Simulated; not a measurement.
# Pt2Ge2Gd2, a composed functional: a self-consistent calculation at fixed positions

Program: an electronic-structure code (development build), plane waves with its own PAW datasets. The cell is a known structure type with other elements put in, at an estimated volume. It was generated, and needn't be a real material.

## Input

Lengths are in Å, energies in eV and positions fractional. Keys for the starting density, mixing and convergence are left out.

```yaml
crystal:
  lattice:
    - [4.293139, 0.0, 0.0]
    - [0.0, 4.293139, 0.0]
    - [0.0, 0.0, 6.775608]
  atoms:
    - { symbol: Pt, position: [0.75, 0.25, 0.0] }
    - { symbol: Pt, position: [0.25, 0.75, 0.0] }
    - { symbol: Ge, position: [0.25, 0.25, 0.175] }
    - { symbol: Ge, position: [0.75, 0.75, 0.825] }
    - { symbol: Gd, position: [0.25, 0.25, 0.679] }
    - { symbol: Gd, position: [0.75, 0.75, 0.321] }
kpoints:
  mp_grid: { grid: [4, 4, 3], shift: [0.0, 0.0, 0.5] }
magnetization:
  spin_polarized: false
scf:
  occupations: { method: fermi_dirac }
  lower_state_search: "off"
hamiltonian:
  pseudopotentials: { kind: paw }
  xc: { exchange: { b88: 0.88, pbe: 0.12 }, correlation: pbe }
basis:
  ecutwfc: 420
```

## Result

- Free energy: -52431.2339 eV per cell, -8738.5390 eV per atom (its zero depends on the PAW datasets)
- Energy extrapolated to zero smearing: -52430.3560 eV per cell
- Valence electrons: 100
- k-points at the start of the run: 12
- Spin: not polarised

Electrons near each atom are the smooth valence density's integral over a sphere (radii in Å: Pt 1.40, Ge 1.40, Gd 1.40). The spheres may overlap, only waves up to 11 Å⁻¹ are summed, and the values aren't ionic charges.

| Atom | Electrons |
|---|---|
| Pt 1 | 17.36 |
| Pt 2 | 17.36 |
| Ge 3 | 13.42 |
| Ge 4 | 13.42 |
| Gd 5 | 15.90 |
| Gd 6 | 15.90 |

Long-wave Fourier components of the smooth valence density, as its integral over the cell times exp(-iG·r), in electrons:

| h k l | d, Å | Re | Im |
|---|---|---|---|
| 0 0 1 | 6.776 | 30.4 | 0.00 |
| 0 1 1 | 3.627 | 2.89 | 0.00 |
| 0 1 -1 | 3.627 | -2.89 | 0.00 |
| 1 0 1 | 3.627 | 2.89 | 0.00 |
| 1 0 -1 | 3.627 | -2.89 | 0.00 |
| 0 0 2 | 3.388 | -3.00 | 0.00 |
| 1 1 0 | 3.036 | -18.7 | 0.00 |
| 1 -1 0 | 3.036 | 18.7 | 0.00 |
| 1 1 1 | 2.770 | 20.3 | 0.00 |
| 1 1 -1 | 2.770 | 20.3 | 0.00 |
| 1 -1 1 | 2.770 | -20.3 | 0.00 |
| 1 -1 -1 | 2.770 | -20.3 | 0.00 |
| 0 1 2 | 2.659 | -29.1 | 0.00 |
| 0 1 -2 | 2.659 | 29.1 | 0.00 |

This state isn't known to be the ground state.
